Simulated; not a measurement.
# Ce2Sn2Ir2, a composed functional: a self-consistent calculation at fixed positions

Program: an electronic-structure code (development build), plane waves with its own PAW datasets. The cell is a known structure type with other elements put in, then strained and with its atoms displaced. It was generated, and needn't be a real material.

## Input

Lengths are in Å, energies in eV and positions fractional. Keys for the starting density, mixing and convergence are left out.

```yaml
crystal:
  lattice:
    - [2.278315, 4.063865, -0.061768]
    - [-2.307219, 4.080553, -0.06126]
    - [-0.000828, -0.115944, 7.60881]
  atoms:
    - { symbol: Ce, position: [0.022132, 0.946431, 0.034776] }
    - { symbol: Ce, position: [0.057776, 0.969581, 0.538001] }
    - { symbol: Sn, position: [0.650959, 0.648543, 0.77886] }
    - { symbol: Sn, position: [0.330837, 0.279361, 0.362934] }
    - { symbol: Ir, position: [0.691009, 0.703459, 0.185416] }
    - { symbol: Ir, position: [0.436788, 0.324307, 0.712753] }
kpoints:
  mp_grid: { grid: [3, 3, 1], shift: [0, 0, 0] }
magnetization:
  spin_polarized: false
scf:
  occupations: { method: fermi_dirac, width: 0.0311 }
hamiltonian:
  pseudopotentials: { kind: paw }
  xc:
    exchange: pbe
    correlation: pbe
    exx: [{ coeff: 0.245, omega: 0.613 }, { coeff: 0.096 }]
basis:
  ecutwfc: 420
```

## Result

The hybrid ran on the mesh above. Its free energy and density were then corrected to a 5×5×3 mesh, by adding the change that a PBE run showed between the two meshes.

- Free energy: -49085.3252 eV per cell, -8180.8875 eV per atom (its zero depends on the PAW datasets)
- Valence electrons: 86
- k-points at the start of the run: 5
- Spin: not polarised

Electrons near each atom are the smooth valence density's integral over a sphere (radii in Å: Ce 1.40, Sn 1.40, Ir 1.40). The spheres may overlap, only waves up to 11 Å⁻¹ are summed, and the values aren't ionic charges.

| Atom | Electrons |
|---|---|
| Ce 1 | 9.31 |
| Ce 2 | 9.43 |
| Sn 3 | 12.69 |
| Sn 4 | 12.47 |
| Ir 5 | 15.97 |
| Ir 6 | 16.27 |

Long-wave Fourier components of the smooth valence density, as its integral over the cell times exp(-iG·r), in electrons:

| h k l | d, Å | Re | Im |
|---|---|---|---|
| 0 0 1 | 7.606 | -3.37 | 3.88 |
| 1 1 0 | 4.071 | -6.70 | 1.87 |
| 0 1 0 | 4.008 | -4.24 | 2.50 |
| 1 0 0 | 3.983 | -14.0 | 2.94 |
| 0 0 2 | 3.803 | -18.4 | -6.87 |
| 1 1 -1 | 3.635 | 4.45 | -21.2 |
| 0 1 -1 | 3.567 | -6.31 | 21.0 |
| 1 0 -1 | 3.551 | 2.17 | 21.6 |
| 1 1 1 | 3.545 | -3.79 | 3.18 |
| 0 1 1 | 3.525 | 5.90 | 8.81 |
| 1 0 1 | 3.507 | 4.01 | 4.79 |
| 1 1 -2 | 2.822 | 16.5 | 6.95 |
| 0 1 -2 | 2.779 | 7.80 | 0.98 |
| 1 0 -2 | 2.772 | 13.0 | -6.98 |

This state isn't known to be the ground state.
